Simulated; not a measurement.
# B4Ir4Y2, PBE +U: a self-consistent calculation at fixed positions

Program: an electronic-structure code (development build), plane waves with its own PAW datasets. The cell is a known structure type with other elements put in, at an estimated volume. It was generated, and needn't be a real material.

## Input

Lengths are in Å, energies in eV and positions fractional. Keys for the starting density, mixing and convergence are left out.

```yaml
crystal:
  lattice:
    - [0.0, 4.63792, 2.915264]
    - [0.0, -4.63792, 2.915264]
    - [5.386488, 0.0, -2.915264]
  atoms:
    - { symbol: B, position: [0.694, 0.806, 0.25] }
    - { symbol: B, position: [0.056, 0.444, 0.25] }
    - { symbol: B, position: [0.306, 0.194, 0.75] }
    - { symbol: B, position: [0.944, 0.556, 0.75] }
    - { symbol: Ir, position: [0.74713, 0.49713, 0.99426] }
    - { symbol: Ir, position: [0.00287, 0.75287, 0.50574] }
    - { symbol: Ir, position: [0.25287, 0.50287, 0.00574] }
    - { symbol: Ir, position: [0.99713, 0.24713, 0.49426] }
    - { symbol: "Y", position: [0.375, 0.125, 0.25] }
    - { symbol: "Y", position: [0.625, 0.875, 0.75] }
kpoints:
  mp_grid: { grid: [4, 4, 4], shift: [0.0, 0.0, 0.5] }
magnetization:
  spin_polarized: false
scf:
  occupations: { method: fermi_dirac }
  lower_state_search: "off"
hamiltonian:
  pseudopotentials: { kind: paw }
  xc: pbe
  hubbard:
    projectors: all-electron-ortho-atomic
    sites: [{ species: Ir, l: d, u_eff: 3.32 }]
basis:
  ecutwfc: 420
```

## Result

- Free energy: -56058.8435 eV per cell, -5605.8843 eV per atom (its zero depends on the PAW datasets)
- Energy extrapolated to zero smearing: -56058.7740 eV per cell
- Valence electrons: 102
- k-points at the start of the run: 15
- Spin: not polarised

Electrons near each atom are the smooth valence density's integral over a sphere (radii in Å: B 1.15, Ir 1.40, Y 1.40). The spheres may overlap, only waves up to 11 Å⁻¹ are summed, and the values aren't ionic charges.

| Atom | Electrons |
|---|---|
| B 1 | 3.17 |
| B 2 | 3.17 |
| B 3 | 3.17 |
| B 4 | 3.17 |
| Ir 5 | 16.55 |
| Ir 6 | 16.55 |
| Ir 7 | 16.55 |
| Ir 8 | 16.55 |
| Y 9 | 8.80 |
| Y 10 | 8.80 |

Eigenvalues of the Hubbard occupation matrices (for one spin):

- Ir 5 5d: 0.72 0.77 0.82 0.83 0.83
- Ir 6 5d: 0.72 0.77 0.82 0.83 0.83
- Ir 7 5d: 0.72 0.77 0.82 0.83 0.83
- Ir 8 5d: 0.72 0.77 0.82 0.83 0.83

Long-wave Fourier components of the smooth valence density, as its integral over the cell times exp(-iG·r), in electrons:

| h k l | d, Å | Re | Im |
|---|---|---|---|
| 0 1 0 | 4.488 | -18.0 | 0.00 |
| 0 1 -1 | 4.488 | -18.0 | 0.00 |
| 1 0 0 | 4.488 | 18.0 | 0.00 |
| 1 0 -1 | 4.488 | -18.0 | 0.00 |
| 1 -1 1 | 3.515 | -6.10 | 0.00 |
| 1 -1 -1 | 3.515 | 6.10 | 0.00 |
| 0 1 1 | 2.904 | -26.0 | 0.00 |
| 0 1 -2 | 2.904 | -26.0 | 0.00 |
| 1 0 1 | 2.904 | -26.0 | 0.00 |
| 1 0 -2 | 2.904 | 26.0 | 0.00 |
| 0 0 2 | 2.693 | 21.6 | 0.00 |
| 1 -2 0 | 2.648 | -7.97 | 0.00 |
| 1 -2 1 | 2.648 | 7.97 | 0.00 |
| 2 -1 0 | 2.648 | 7.97 | 0.00 |

This state isn't known to be the ground state.
